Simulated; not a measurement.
# Ca8F15, PBE: a self-consistent calculation at fixed positions

Program: an electronic-structure code (development build), plane waves with its own PAW datasets. The cell is a crystal's, with a point defect. It was generated, and needn't be a real material.

## Input

Lengths are in Å, energies in eV and positions fractional. Keys for the starting density, mixing and convergence are left out.

```yaml
crystal:
  lattice:
    - [0.0, 5.46150576, 5.46150576]
    - [5.46150576, 0.0, 5.46150576]
    - [5.46150576, 5.46150576, 0.0]
  atoms:
    - { symbol: Ca, position: [0.001785001, 0.001785001, 0.001785001], spin: 0.25 }
    - { symbol: Ca, position: [0.001785001, 0.001785001, 0.494644997], spin: 0.25 }
    - { symbol: Ca, position: [0.001785001, 0.494644997, 0.001785001], spin: 0.25 }
    - { symbol: Ca, position: [0.0, 0.5, 0.5] }
    - { symbol: Ca, position: [0.494644997, 0.001785001, 0.001785001], spin: 0.25 }
    - { symbol: Ca, position: [0.5, 0.0, 0.5] }
    - { symbol: Ca, position: [0.5, 0.5, 0.0] }
    - { symbol: Ca, position: [0.5, 0.5, 0.5] }
    - { symbol: F, position: [0.125, 0.125, 0.125] }
    - { symbol: F, position: [0.125, 0.125, 0.625] }
    - { symbol: F, position: [0.125, 0.625, 0.125] }
    - { symbol: F, position: [0.125, 0.625, 0.625] }
    - { symbol: F, position: [0.625, 0.125, 0.125] }
    - { symbol: F, position: [0.625, 0.125, 0.625] }
    - { symbol: F, position: [0.625, 0.625, 0.125] }
    - { symbol: F, position: [0.625, 0.625, 0.625] }
    - { symbol: F, position: [0.375, 0.375, 0.375] }
    - { symbol: F, position: [0.375, 0.375, 0.875] }
    - { symbol: F, position: [0.375, 0.875, 0.375] }
    - { symbol: F, position: [0.375, 0.875, 0.875] }
    - { symbol: F, position: [0.875, 0.375, 0.375] }
    - { symbol: F, position: [0.875, 0.375, 0.875] }
    - { symbol: F, position: [0.875, 0.875, 0.375] }
kpoints:
  mp_grid: { grid: [3, 3, 3], shift: [0.0, 0.0, 0.0] }
magnetization:
  spin_polarized: true
scf:
  occupations: { method: gaussian, width: 0.0482 }
hamiltonian:
  pseudopotentials: { kind: paw }
  xc: pbe
basis:
  ecutwfc: 420
```

## Result

- Free energy: -26706.2531 eV per cell, -1161.1414 eV per atom (its zero depends on the PAW datasets)
- Energy extrapolated to zero smearing: -26706.2531 eV per cell
- Valence electrons: 185
- k-points at the start of the run: 4
- Spin: collinear
- Total spin moment of the cell: about 1.0 μB

Electrons near each atom are the smooth valence density's integral over a sphere (radii in Å: Ca 1.40, F 0.96). The spheres may overlap, only waves up to 11 Å⁻¹ are summed, and the values aren't ionic charges. The spin moments are the program's own, from other spheres that don't overlap.

| Atom | Electrons | Spin moment, μB |
|---|---|---|
| Ca 1 | 8.51 | 0.03 |
| Ca 2 | 8.51 | 0.03 |
| Ca 3 | 8.51 | 0.03 |
| Ca 4 | 8.52 | 0.00 |
| Ca 5 | 8.51 | 0.03 |
| Ca 6 | 8.52 | 0.00 |
| Ca 7 | 8.52 | 0.00 |
| Ca 8 | 8.52 | 0.00 |
| F 9 | 6.75 | 0.01 |
| F 10 | 6.73 | 0.01 |
| F 11 | 6.73 | 0.01 |
| F 12 | 6.73 | 0.01 |
| F 13 | 6.73 | 0.01 |
| F 14 | 6.73 | 0.01 |
| F 15 | 6.73 | 0.01 |
| F 16 | 6.74 | 0.00 |
| F 17 | 6.74 | 0.00 |
| F 18 | 6.74 | 0.00 |
| F 19 | 6.74 | 0.00 |
| F 20 | 6.74 | 0.00 |
| F 21 | 6.74 | 0.00 |
| F 22 | 6.74 | 0.00 |
| F 23 | 6.74 | 0.00 |

Long-wave Fourier components of the smooth valence density, as its integral over the cell times exp(-iG·r), in electrons:

| h k l | d, Å | Re | Im |
|---|---|---|---|
| 0 0 1 | 6.306 | -4.68 | -5.21 |
| 0 1 0 | 6.306 | -4.68 | -5.21 |
| 1 0 0 | 6.306 | -4.68 | -5.21 |
| 1 1 1 | 6.306 | 4.68 | -5.21 |
| 0 1 1 | 5.462 | 0.00 | -7.19 |
| 1 0 1 | 5.462 | 0.00 | -7.19 |
| 1 1 0 | 5.462 | 0.00 | -7.19 |
| 0 1 -1 | 3.862 | -6.00 | 0.00 |
| 1 0 -1 | 3.862 | -6.00 | 0.00 |
| 1 1 2 | 3.862 | 6.00 | 0.00 |
| 1 2 1 | 3.862 | 6.00 | 0.00 |
| 1 -1 0 | 3.862 | -6.00 | 0.00 |
| 2 1 1 | 3.862 | 6.00 | 0.00 |
| 0 1 2 | 3.293 | 4.00 | -4.17 |

This state isn't known to be the ground state.
